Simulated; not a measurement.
# TaC, a composed functional: a self-consistent calculation at fixed positions

Program: an electronic-structure code (development build), plane waves with its own PAW datasets. The cell matches entry 1010654 of the Crystallography Open Database, at 1.011 times its volume per atom.

## Input

Lengths are in Å, energies in eV and positions fractional. Keys for the starting density, mixing and convergence are left out.

```yaml
crystal:
  lattice:
    - [0.0, 2.23121, 2.23121]
    - [2.23121, 0.0, 2.23121]
    - [2.23121, 2.23121, 0.0]
  atoms:
    - { symbol: Ta, position: [0.0, 0.0, 0.0] }
    - { symbol: C, position: [0.5, 0.5, 0.5] }
kpoints:
  mp_grid: { grid: [4, 4, 4], shift: [0, 0, 0] }
magnetization:
  spin_polarized: false
scf:
  occupations: { method: fermi_dirac, width: 0.0455 }
hamiltonian:
  pseudopotentials: { kind: paw }
  xc:
    exchange: pbe
    correlation: pbe
    exx: { coeff: 0.446, omega: 0.288 }
basis:
  ecutwfc: 420
```

## Result

The hybrid ran on the mesh above. Its free energy and density were then corrected to a 7×7×7 mesh, by adding the change that a PBE run showed between the two meshes.

- Free energy: -10185.7380 eV per cell, -5092.8690 eV per atom (its zero depends on the PAW datasets)
- Valence electrons: 17
- k-points at the start of the run: 8
- Spin: not polarised

Electrons near each atom are the smooth valence density's integral over a sphere (radii in Å: Ta 1.40, C 1.06). The spheres may overlap, only waves up to 11 Å⁻¹ are summed, and the values aren't ionic charges.

| Atom | Electrons |
|---|---|
| Ta 1 | 11.50 |
| C 2 | 4.12 |

Long-wave Fourier components of the smooth valence density, as its integral over the cell times exp(-iG·r), in electrons:

| h k l | d, Å | Re | Im |
|---|---|---|---|
| 0 0 1 | 2.576 | 3.28 | 0.00 |
| 0 1 0 | 2.576 | 3.28 | 0.00 |
| 1 0 0 | 2.576 | 3.28 | 0.00 |
| 1 1 1 | 2.576 | 3.28 | 0.00 |
| 0 1 1 | 2.231 | 5.77 | 0.00 |
| 1 0 1 | 2.231 | 5.77 | 0.00 |
| 1 1 0 | 2.231 | 5.77 | 0.00 |
| 0 1 -1 | 1.578 | 2.38 | 0.00 |
| 1 0 -1 | 1.578 | 2.38 | 0.00 |
| 1 1 2 | 1.578 | 2.38 | 0.00 |
| 1 2 1 | 1.578 | 2.38 | 0.00 |
| 1 -1 0 | 1.578 | 2.38 | 0.00 |
| 2 1 1 | 1.578 | 2.38 | 0.00 |
| 0 1 2 | 1.345 | 0.77 | 0.00 |

This state isn't known to be the ground state.
